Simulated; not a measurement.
# Hg5Sr, revPBE: a self-consistent calculation at fixed positions

Program: an electronic-structure code (development build), plane waves with its own PAW datasets. The cell is a known structure type with other elements put in, at an estimated volume, with no exact symmetry. It was generated, and needn't be a real material.

## Input

Lengths are in Å, energies in eV and positions fractional. Keys for the starting density, mixing and convergence are left out.

```yaml
crystal:
  lattice:
    - [6.299642, -0.00401682, 4.511e-05]
    - [-3.15329951, 5.45597178, -0.00106861]
    - [3.509e-05, -0.00093128, 4.85741097]
  atoms:
    - { symbol: Hg, position: [0.308122, 0.680754, 0.037481] }
    - { symbol: Hg, position: [0.664678, 0.310056, 0.993653] }
    - { symbol: Sr, position: [0.995083, 0.952723, 0.011563] }
    - { symbol: Hg, position: [0.52316, 0.017495, 0.501975] }
    - { symbol: Hg, position: [0.521175, 0.510461, 0.519922] }
    - { symbol: Hg, position: [0.990825, 0.496232, 0.461936] }
kpoints:
  mp_grid: { grid: [4, 4, 4], shift: [0.0, 0.0, 0.0] }
magnetization:
  spin_polarized: false
scf:
  occupations: { method: tetrahedron }
  lower_state_search: "off"
hamiltonian:
  pseudopotentials: { kind: paw }
  xc: revpbe
basis:
  ecutwfc: 420
```

## Result

- Free energy: -72668.7788 eV per cell, -12111.4631 eV per atom (its zero depends on the PAW datasets)
- Valence electrons: 110
- k-points at the start of the run: 36
- Spin: not polarised

Electrons near each atom are the smooth valence density's integral over a sphere (radii in Å: Hg 1.40, Sr 1.40). The spheres may overlap, only waves up to 11 Å⁻¹ are summed, and the values aren't ionic charges.

| Atom | Electrons |
|---|---|
| Hg 1 | 18.63 |
| Hg 2 | 18.62 |
| Sr 3 | 7.94 |
| Hg 4 | 18.59 |
| Hg 5 | 18.55 |
| Hg 6 | 18.62 |

Long-wave Fourier components of the smooth valence density, as its integral over the cell times exp(-iG·r), in electrons:

| h k l | d, Å | Re | Im |
|---|---|---|---|
| 1 -1 0 | 5.458 | -32.5 | -4.36 |
| 0 1 0 | 5.454 | -23.7 | 0.67 |
| 1 0 0 | 5.452 | -24.4 | 4.69 |
| 0 0 1 | 4.857 | -9.47 | -5.31 |
| 1 -1 1 | 3.629 | 3.62 | 4.66 |
| 1 -1 -1 | 3.628 | -1.83 | -8.50 |
| 0 1 -1 | 3.628 | 4.49 | -0.67 |
| 1 0 -1 | 3.627 | 11.3 | -0.47 |
| 0 1 1 | 3.627 | 11.5 | 4.50 |
| 1 0 1 | 3.627 | 3.93 | -10.2 |
| 1 -2 0 | 3.151 | 15.8 | -2.69 |
| 2 -1 0 | 3.150 | 16.6 | 1.52 |
| 1 1 0 | 3.147 | 17.5 | 4.20 |
| 2 -2 0 | 2.729 | 34.5 | -4.01 |

This state isn't known to be the ground state.
